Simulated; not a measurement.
# Ti4B2O8, r2SCAN: a self-consistent calculation at fixed positions

Program: an electronic-structure code (development build), plane waves with its own PAW datasets. The cell is a known structure type with other elements put in, at an estimated volume. It was generated, and needn't be a real material.

## Input

Lengths are in Å, energies in eV and positions fractional. Keys for the starting density, mixing and convergence are left out.

```yaml
crystal:
  lattice:
    - [0.0, 4.05712141, 4.05712141]
    - [4.05712141, 0.0, 4.05712141]
    - [4.05712141, 4.05712141, 0.0]
  atoms:
    - { symbol: Ti, position: [0.625, 0.625, 0.625] }
    - { symbol: Ti, position: [0.125, 0.625, 0.625] }
    - { symbol: Ti, position: [0.625, 0.625, 0.125] }
    - { symbol: Ti, position: [0.625, 0.125, 0.625] }
    - { symbol: B, position: [0.0, 0.0, 0.0] }
    - { symbol: B, position: [0.25, 0.25, 0.25] }
    - { symbol: O, position: [0.3658, 0.3658, 0.3658] }
    - { symbol: O, position: [0.3474, 0.8842, 0.8842] }
    - { symbol: O, position: [0.3658, 0.3658, 0.9026] }
    - { symbol: O, position: [0.8842, 0.3474, 0.8842] }
    - { symbol: O, position: [0.9026, 0.3658, 0.3658] }
    - { symbol: O, position: [0.8842, 0.8842, 0.8842] }
    - { symbol: O, position: [0.3658, 0.9026, 0.3658] }
    - { symbol: O, position: [0.8842, 0.8842, 0.3474] }
kpoints:
  mp_grid: { grid: [4, 4, 4], shift: [0.0, 0.0, 0.0] }
magnetization:
  spin_polarized: false
scf:
  occupations: { method: fermi_dirac }
  lower_state_search: "off"
hamiltonian:
  pseudopotentials: { kind: paw }
  xc: r2scan
basis:
  ecutwfc: 500
```

## Result

- Free energy: -14895.3459 eV per cell, -1063.9533 eV per atom (its zero depends on the PAW datasets)
- Energy extrapolated to zero smearing: -14895.2289 eV per cell
- Valence electrons: 102
- k-points at the start of the run: 8
- Spin: not polarised

Electrons near each atom are the smooth valence density's integral over a sphere (radii in Å: Ti 1.40, B 1.15, O 0.95). The spheres may overlap, only waves up to 11 Å⁻¹ are summed, and the values aren't ionic charges.

| Atom | Electrons |
|---|---|
| Ti 1 | 11.40 |
| Ti 2 | 11.40 |
| Ti 3 | 11.40 |
| Ti 4 | 11.40 |
| B 5 | 3.37 |
| B 6 | 3.37 |
| O 7 | 5.80 |
| O 8 | 5.80 |
| O 9 | 5.80 |
| O 10 | 5.80 |
| O 11 | 5.80 |
| O 12 | 5.80 |
| O 13 | 5.80 |
| O 14 | 5.80 |

Long-wave Fourier components of the smooth valence density, as its integral over the cell times exp(-iG·r), in electrons:

| h k l | d, Å | Re | Im |
|---|---|---|---|
| 0 0 1 | 4.685 | -8.79 | 8.79 |
| 0 1 0 | 4.685 | -8.79 | 8.79 |
| 1 0 0 | 4.685 | -8.79 | 8.79 |
| 1 1 1 | 4.685 | -8.79 | -8.79 |
| 0 1 -1 | 2.869 | 2.50 | 0.00 |
| 1 0 -1 | 2.869 | 2.50 | 0.00 |
| 1 1 2 | 2.869 | 2.50 | 0.00 |
| 1 2 1 | 2.869 | 2.50 | 0.00 |
| 1 -1 0 | 2.869 | 2.50 | 0.00 |
| 2 1 1 | 2.869 | 2.50 | 0.00 |
| 0 1 2 | 2.446 | 9.88 | 9.88 |
| 0 2 1 | 2.446 | 9.88 | 9.88 |
| 1 0 2 | 2.446 | 9.88 | 9.88 |
| 1 1 -1 | 2.446 | 9.88 | -9.88 |

This state isn't known to be the ground state.
